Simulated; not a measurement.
# Fe2As2Mn2, r2SCAN: a self-consistent calculation at fixed positions

Program: an electronic-structure code (development build), plane waves with its own PAW datasets. The cell is strained, with displaced atoms. It was generated, and needn't be a real material.

## Input

Lengths are in Å, energies in eV and positions fractional. Keys for the starting density, mixing and convergence are left out.

```yaml
crystal:
  lattice:
    - [3.779548, 0.01134, -0.006812]
    - [0.01134, 3.768011, 0.002489]
    - [-0.010911, 0.003987, 6.066518]
  atoms:
    - { symbol: Fe, position: [0.966819, 0.011336, 0.009873] }
    - { symbol: Fe, position: [0.482676, 0.532101, 0.003919] }
    - { symbol: As, position: [0.009511, 0.502182, 0.733374] }
    - { symbol: As, position: [0.511735, 0.943388, 0.237626] }
    - { symbol: Mn, position: [0.96675, 0.420265, 0.348272] }
    - { symbol: Mn, position: [0.525288, 0.006327, 0.719445] }
kpoints:
  mp_grid: { grid: [5, 5, 3], shift: [0.5, 0.0, 0.0] }
magnetization:
  spin_polarized: false
scf:
  occupations: { method: fermi_dirac }
  lower_state_search: "off"
hamiltonian:
  pseudopotentials: { kind: paw }
  xc: r2scan
basis:
  ecutwfc: 500
```

## Result

- Free energy: -26504.5215 eV per cell, -4417.4203 eV per atom (its zero depends on the PAW datasets)
- Energy extrapolated to zero smearing: -26504.3261 eV per cell
- Valence electrons: 92
- k-points at the start of the run: 38
- Spin: not polarised

Electrons near each atom are the smooth valence density's integral over a sphere (radii in Å: Fe 1.40, As 1.40, Mn 1.40). The spheres may overlap, only waves up to 11 Å⁻¹ are summed, and the values aren't ionic charges.

| Atom | Electrons |
|---|---|
| Fe 1 | 16.18 |
| Fe 2 | 16.27 |
| As 3 | 14.42 |
| As 4 | 14.62 |
| Mn 5 | 14.38 |
| Mn 6 | 14.46 |

Long-wave Fourier components of the smooth valence density, as the integral over the cell of the density times exp(-iG·r), in electrons:

| h k l | d, Å | Re | Im |
|---|---|---|---|
| 0 0 1 | 6.066 | 18.5 | 0.95 |
| 1 0 0 | 3.780 | -0.30 | 5.77 |
| 0 1 0 | 3.768 | 0.93 | -0.31 |
| 1 0 -1 | 3.213 | -7.93 | -1.57 |
| 0 1 1 | 3.203 | 5.19 | 2.65 |
| 1 0 1 | 3.203 | -4.60 | 0.93 |
| 0 1 -1 | 3.199 | 5.85 | 7.22 |
| 0 0 2 | 3.033 | -10.0 | 0.33 |
| 1 1 0 | 2.676 | -13.7 | -5.83 |
| 1 -1 0 | 2.660 | -16.0 | 14.5 |
| 1 1 -1 | 2.450 | 35.3 | 7.51 |
| 1 1 1 | 2.447 | 16.2 | -1.05 |
| 1 -1 -1 | 2.440 | 21.5 | 7.74 |
| 1 -1 1 | 2.433 | 30.4 | 1.10 |

This state isn't known to be the ground state. Spin polarisation was switched off, and a magnetic state may lie much lower.
